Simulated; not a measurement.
# B2V2, PBEsol: a self-consistent calculation at fixed positions

Program: an electronic-structure code (development build), plane waves with its own PAW datasets. The cell is strained, with displaced atoms. It was generated, and needn't be a real material.

## Input

Lengths are in Å, energies in eV and positions fractional. Keys for the starting density, mixing and convergence are left out.

```yaml
crystal:
  lattice:
    - [3.135308, -0.053572, 0.023145]
    - [1.638248, -4.145834, -0.032033]
    - [-0.022249, -0.03181, -2.99114]
  atoms:
    - { symbol: B, position: [0.494574, 0.117656, 0.752411] }
    - { symbol: B, position: [0.538138, 0.903774, 0.297674] }
    - { symbol: V, position: [0.158367, 0.696624, 0.721547] }
    - { symbol: V, position: [0.811003, 0.293916, 0.267617] }
kpoints:
  mp_grid: { grid: [6, 5, 6], shift: [0.5, 0.0, 0.5] }
magnetization:
  spin_polarized: false
scf:
  occupations: { method: fermi_dirac }
  lower_state_search: "off"
hamiltonian:
  pseudopotentials: { kind: paw }
  xc: pbesol
basis:
  ecutwfc: 420
```

## Result

- Free energy: -6078.5890 eV per cell, -1519.6472 eV per atom (its zero depends on the PAW datasets)
- Energy extrapolated to zero smearing: -6078.5657 eV per cell
- Valence electrons: 32
- k-points at the start of the run: 90
- Spin: not polarised

Electrons near each atom are the smooth valence density's integral over a sphere (radii in Å: B 1.15, V 1.40). The spheres may overlap, only waves up to 11 Å⁻¹ are summed, and the values aren't ionic charges.

| Atom | Electrons |
|---|---|
| B 1 | 3.39 |
| B 2 | 3.34 |
| V 3 | 12.62 |
| V 4 | 12.74 |

Long-wave Fourier components of the smooth valence density, as the integral over the cell of the density times exp(-iG·r), in electrons:

| h k l | d, Å | Re | Im |
|---|---|---|---|
| 0 1 0 | 4.117 | -2.94 | -0.40 |
| 0 0 1 | 2.990 | -2.87 | -0.03 |
| 1 1 0 | 2.963 | 9.32 | 1.92 |
| 1 0 0 | 2.896 | 4.80 | 1.03 |
| 0 1 1 | 2.445 | -11.7 | -1.05 |
| 0 1 -1 | 2.395 | 12.2 | -0.19 |
| 1 1 -1 | 2.112 | 7.96 | 0.65 |
| 1 0 -1 | 2.103 | -11.2 | -0.69 |
| 1 2 0 | 2.101 | -10.9 | -1.54 |
| 1 1 1 | 2.098 | -9.86 | -1.36 |
| 0 2 0 | 2.058 | -9.24 | -0.61 |
| 1 0 1 | 2.058 | 9.66 | 1.12 |
| 1 -1 0 | 2.030 | -12.0 | -0.72 |
| 1 2 1 | 1.724 | -3.35 | -0.42 |

This state isn't known to be the ground state.
